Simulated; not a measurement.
# AlLuAu, r2SCAN: a self-consistent calculation at fixed positions

Program: an electronic-structure code (development build), plane waves with its own PAW datasets. The cell is a known structure type with other elements put in, then strained and with its atoms displaced. It was generated, and needn't be a real material.

## Input

Lengths are in Å, energies in eV and positions fractional. Keys for the starting density, mixing and convergence are left out.

```yaml
crystal:
  lattice:
    - [0.133152, 2.877246, 3.00728]
    - [3.297798, -0.126234, 3.266666]
    - [3.144309, 2.983143, 0.027255]
  atoms:
    - { symbol: Al, position: [0.037971, 0.990819, 0.98321] }
    - { symbol: Lu, position: [0.463287, 0.509718, 0.527557] }
    - { symbol: Au, position: [0.263745, 0.26909, 0.281943] }
kpoints:
  mp_grid: { grid: [5, 5, 5], shift: [0.5, 0.0, 0.0] }
magnetization:
  spin_polarized: false
scf:
  occupations: { method: fermi_dirac }
  lower_state_search: "off"
hamiltonian:
  pseudopotentials: { kind: paw }
  xc: r2scan
basis:
  ecutwfc: 500
```

## Result

- Free energy: -28448.7805 eV per cell, -9482.9268 eV per atom (its zero depends on the PAW datasets)
- Energy extrapolated to zero smearing: -28448.7412 eV per cell
- Valence electrons: 47
- k-points at the start of the run: 63
- Spin: not polarised

Electrons near each atom are the smooth valence density's integral over a sphere (radii in Å: Al 1.40, Lu 1.40, Au 1.40). The spheres may overlap, only waves up to 11 Å⁻¹ are summed, and the values aren't ionic charges.

| Atom | Electrons |
|---|---|
| Al 1 | 2.28 |
| Lu 2 | 23.19 |
| Au 3 | 18.35 |

Long-wave Fourier components of the smooth valence density, as its integral over the cell times exp(-iG·r), in electrons:

| h k l | d, Å | Re | Im |
|---|---|---|---|
| 0 1 0 | 3.769 | -19.9 | -12.5 |
| 1 1 1 | 3.565 | -12.5 | 12.3 |
| 0 0 1 | 3.539 | -20.2 | -9.70 |
| 1 0 0 | 3.374 | -18.2 | -17.2 |
| 0 1 1 | 3.145 | 6.24 | -0.12 |
| 1 1 0 | 3.107 | 6.07 | 5.32 |
| 1 0 1 | 2.987 | 6.41 | 4.21 |
| 1 2 1 | 2.318 | 21.8 | -5.33 |
| 0 1 -1 | 2.239 | 22.1 | 2.21 |
| 1 -1 0 | 2.167 | 20.8 | 4.24 |
| 1 1 2 | 2.164 | 19.7 | -6.88 |
| 1 0 -1 | 2.116 | 19.7 | 6.15 |
| 2 1 1 | 2.076 | 19.2 | -0.53 |
| 1 2 0 | 1.960 | -10.3 | 4.98 |

This state isn't known to be the ground state.
